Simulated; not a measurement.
# Sr2RuAl4, PBE: a self-consistent calculation at fixed positions

Program: an electronic-structure code (development build), plane waves with its own PAW datasets. The cell is a known structure type with other elements put in, then strained and with its atoms displaced. It was generated, and needn't be a real material.

## Input

Lengths are in Å, energies in eV and positions fractional. Keys for the starting density, mixing and convergence are left out.

```yaml
crystal:
  lattice:
    - [0.009458, 4.250554, 0.016154]
    - [4.087128, 0.009458, 0.039789]
    - [1.982693, 2.103372, -6.88054]
  atoms:
    - { symbol: Sr, position: [0.158347, 0.157395, 0.68855] }
    - { symbol: Sr, position: [0.866033, 0.854823, 0.296445] }
    - { symbol: Ru, position: [0.502832, 0.495199, 0.990501] }
    - { symbol: Al, position: [0.51088, 0.98829, 0.002224] }
    - { symbol: Al, position: [0.985931, 0.479647, 0.007584] }
    - { symbol: Al, position: [0.332214, 0.315199, 0.322266] }
    - { symbol: Al, position: [0.673633, 0.652322, 0.668955] }
kpoints:
  mp_grid: { grid: [5, 5, 3], shift: [0.0, 0.5, 0.0] }
magnetization:
  spin_polarized: false
scf:
  occupations: { method: fermi_dirac }
  lower_state_search: "off"
hamiltonian:
  pseudopotentials: { kind: paw }
  xc: pbe
basis:
  ecutwfc: 420
```

## Result

- Free energy: -15111.2998 eV per cell, -2158.7571 eV per atom (its zero depends on the PAW datasets)
- Energy extrapolated to zero smearing: -15111.2630 eV per cell
- Valence electrons: 48
- k-points at the start of the run: 38
- Spin: not polarised

Electrons near each atom are the smooth valence density's integral over a sphere (radii in Å: Sr 1.40, Ru 1.40, Al 1.40). The spheres may overlap, only waves up to 11 Å⁻¹ are summed, and the values aren't ionic charges.

| Atom | Electrons |
|---|---|
| Sr 1 | 8.43 |
| Sr 2 | 8.47 |
| Ru 3 | 16.46 |
| Al 4 | 3.62 |
| Al 5 | 3.23 |
| Al 6 | 2.46 |
| Al 7 | 2.51 |

Long-wave Fourier components of the smooth valence density, as its integral over the cell times exp(-iG·r), in electrons:

| h k l | d, Å | Re | Im |
|---|---|---|---|
| 0 0 1 | 6.907 | 11.3 | 0.39 |
| 1 0 0 | 4.071 | -5.71 | -0.15 |
| 1 0 1 | 4.054 | -6.64 | -0.58 |
| 0 1 0 | 3.939 | -5.92 | -0.82 |
| 0 1 1 | 3.898 | -6.06 | -1.20 |
| 0 0 2 | 3.454 | 3.41 | 0.41 |
| 1 0 -1 | 3.135 | -18.2 | 2.02 |
| 1 0 2 | 3.112 | -18.3 | -1.09 |
| 0 1 -1 | 3.086 | -18.1 | 1.12 |
| 0 1 2 | 3.028 | -17.7 | -1.80 |
| 1 1 1 | 2.952 | 18.6 | 0.12 |
| 1 -1 0 | 2.939 | 18.6 | -0.86 |
| 1 1 0 | 2.734 | 5.60 | 0.22 |
| 1 -1 1 | 2.713 | 5.09 | 0.20 |

This state isn't known to be the ground state.
